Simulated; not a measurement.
# Cu2Si2Ce2, a composed functional: a self-consistent calculation at fixed positions

Program: an electronic-structure code (development build), plane waves with its own PAW datasets. The cell is a known structure type with other elements put in, then strained and with its atoms displaced. It was generated, and needn't be a real material.

## Input

Lengths are in Å, energies in eV and positions fractional. Keys for the starting density, mixing and convergence are left out.

```yaml
crystal:
  lattice:
    - [4.281665, 0.020886, 0.057225]
    - [-2.122745, 3.766728, -0.137045]
    - [0.104865, -0.229442, 7.750064]
  atoms:
    - { symbol: Cu, position: [0.287752, 0.660952, 0.254622] }
    - { symbol: Cu, position: [0.606308, 0.335176, 0.757862] }
    - { symbol: Si, position: [0.230753, 0.594119, 0.716367] }
    - { symbol: Si, position: [0.64065, 0.321282, 0.279898] }
    - { symbol: Ce, position: [0.064298, 0.081031, 0.005551] }
    - { symbol: Ce, position: [0.030503, 0.040932, 0.483654] }
kpoints:
  mp_grid: { grid: [5, 5, 3], shift: [0.0, 0.0, 0.0] }
magnetization:
  spin_polarized: false
scf:
  occupations: { method: gaussian, width: 0.0354 }
  lower_state_search: "off"
hamiltonian:
  pseudopotentials: { kind: paw }
  xc: { exchange: { rpbe: 0.29, slater: 0.71 }, correlation: lda }
basis:
  ecutwfc: 420
```

## Result

- Free energy: -27360.0914 eV per cell, -4560.0152 eV per atom (its zero depends on the PAW datasets)
- Energy extrapolated to zero smearing: -27360.0866 eV per cell
- Valence electrons: 70
- k-points at the start of the run: 38
- Spin: not polarised

Electrons near each atom are the smooth valence density's integral over a sphere (radii in Å: Cu 1.40, Si 1.40, Ce 1.40). The spheres may overlap, only waves up to 11 Å⁻¹ are summed, and the values aren't ionic charges.

| Atom | Electrons |
|---|---|
| Cu 1 | 18.68 |
| Cu 2 | 18.65 |
| Si 3 | 3.38 |
| Si 4 | 3.45 |
| Ce 5 | 9.29 |
| Ce 6 | 9.44 |

Long-wave Fourier components of the smooth valence density, as its integral over the cell times exp(-iG·r), in electrons:

| h k l | d, Å | Re | Im |
|---|---|---|---|
| 0 0 1 | 7.738 | -0.96 | -1.42 |
| 0 0 2 | 3.869 | -22.6 | 3.34 |
| 0 1 0 | 3.772 | -7.37 | -5.68 |
| 1 0 0 | 3.740 | -5.25 | -9.78 |
| 1 -1 0 | 3.706 | -2.78 | -3.62 |
| 0 1 -1 | 3.472 | -24.1 | -1.21 |
| 1 -1 1 | 3.413 | 24.3 | 6.75 |
| 1 0 -1 | 3.374 | 21.2 | 7.93 |
| 1 0 1 | 3.361 | -22.6 | -8.07 |
| 0 1 1 | 3.315 | 23.4 | -3.11 |
| 1 -1 -1 | 3.276 | -23.0 | -8.41 |
| 0 1 -2 | 2.784 | 21.7 | -2.03 |
| 1 -1 2 | 2.749 | 21.3 | 4.45 |
| 1 0 -2 | 2.696 | 21.9 | 3.96 |

This state isn't known to be the ground state.
